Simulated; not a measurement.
# Mn2C2O6, PBEsol +U: a self-consistent calculation at fixed positions

Program: an electronic-structure code (development build), plane waves with its own PAW datasets. The cell matches entry 9007690 of the Crystallography Open Database, at 1.045 times its volume per atom.

## Input

Lengths are in Å, energies in eV and positions fractional. Keys for the starting density, mixing and convergence are left out.

```yaml
crystal:
  lattice:
    - [2.42099123, 1.39776223, 5.28877001]
    - [-2.42099123, 1.39776223, 5.28877001]
    - [0.0, -2.79552446, 5.28877001]
  symmetry: { detect: false, time_reversal: true }
  atoms:
    - { symbol: Mn, position: [0.0, 0.0, 0.0], spin: 4.5 }
    - { symbol: Mn, position: [0.5, 0.5, 0.5], spin: 4.5 }
    - { symbol: C, position: [0.25, 0.25, 0.25] }
    - { symbol: C, position: [0.75, 0.75, 0.75] }
    - { symbol: O, position: [0.51975, 0.98025, 0.25] }
    - { symbol: O, position: [0.25, 0.51975, 0.98025] }
    - { symbol: O, position: [0.98025, 0.25, 0.51975] }
    - { symbol: O, position: [0.48025, 0.01975, 0.75] }
    - { symbol: O, position: [0.75, 0.48025, 0.01975] }
    - { symbol: O, position: [0.01975, 0.75, 0.48025] }
kpoints:
  mp_grid: { grid: [5, 5, 5], shift: [0.5, 0.5, 0.5] }
magnetization:
  spin_polarized: true
scf:
  occupations: { method: fermi_dirac }
  lower_state_search: standard
hamiltonian:
  pseudopotentials: { kind: paw }
  xc: pbesol
  hubbard:
    projectors: all-electron-ortho-atomic
    sites: [{ species: Mn, l: d, u_eff: 1.1 }]
basis:
  ecutwfc: 420
```

## Result

- Free energy: -11594.5438 eV per cell, -1159.4544 eV per atom (its zero depends on the PAW datasets)
- Energy extrapolated to zero smearing: -11594.5438 eV per cell
- Valence electrons: 74
- k-points at the start of the run: 63
- Spin: collinear
- Total spin moment of the cell: about 0.0 μB

Electrons near each atom are the smooth valence density's integral over a sphere (radii in Å: Mn 1.40, C 1.06, O 0.95). The spheres may overlap, only waves up to 11 Å⁻¹ are summed, and the values aren't ionic charges. The spin moments are the program's own, from other spheres that don't overlap.

| Atom | Electrons | Spin moment, μB |
|---|---|---|
| Mn 1 | 13.95 | 4.24 |
| Mn 2 | 13.95 | -4.24 |
| C 3 | 5.72 | 0.00 |
| C 4 | 5.72 | 0.00 |
| O 5 | 5.92 | 0.00 |
| O 6 | 5.92 | 0.00 |
| O 7 | 5.92 | 0.00 |
| O 8 | 5.92 | 0.00 |
| O 9 | 5.92 | 0.00 |
| O 10 | 5.92 | 0.00 |

Long-wave Fourier components of the smooth valence density, as its integral over the cell times exp(-iG·r), in electrons:

| h k l | d, Å | Re | Im |
|---|---|---|---|
| 1 1 0 | 3.707 | 10.5 | 0.00 |
| 0 1 1 | 3.707 | 10.5 | 0.00 |
| 1 0 1 | 3.707 | 10.5 | 0.00 |
| 1 1 2 | 2.882 | 30.4 | 0.00 |
| 1 2 1 | 2.882 | 30.4 | 0.00 |
| 2 1 1 | 2.882 | 30.4 | 0.00 |
| 2 2 2 | 2.644 | -8.85 | 0.00 |
| 0 1 -1 | 2.421 | 11.7 | 0.00 |
| 1 0 -1 | 2.421 | 11.7 | 0.00 |
| 1 -1 0 | 2.421 | 11.7 | 0.00 |
| 0 1 2 | 2.201 | -15.2 | 0.00 |
| 1 0 2 | 2.201 | 15.2 | 0.00 |
| 1 2 0 | 2.201 | -15.2 | 0.00 |
| 2 1 0 | 2.201 | 15.2 | 0.00 |

This state isn't known to be the ground state.
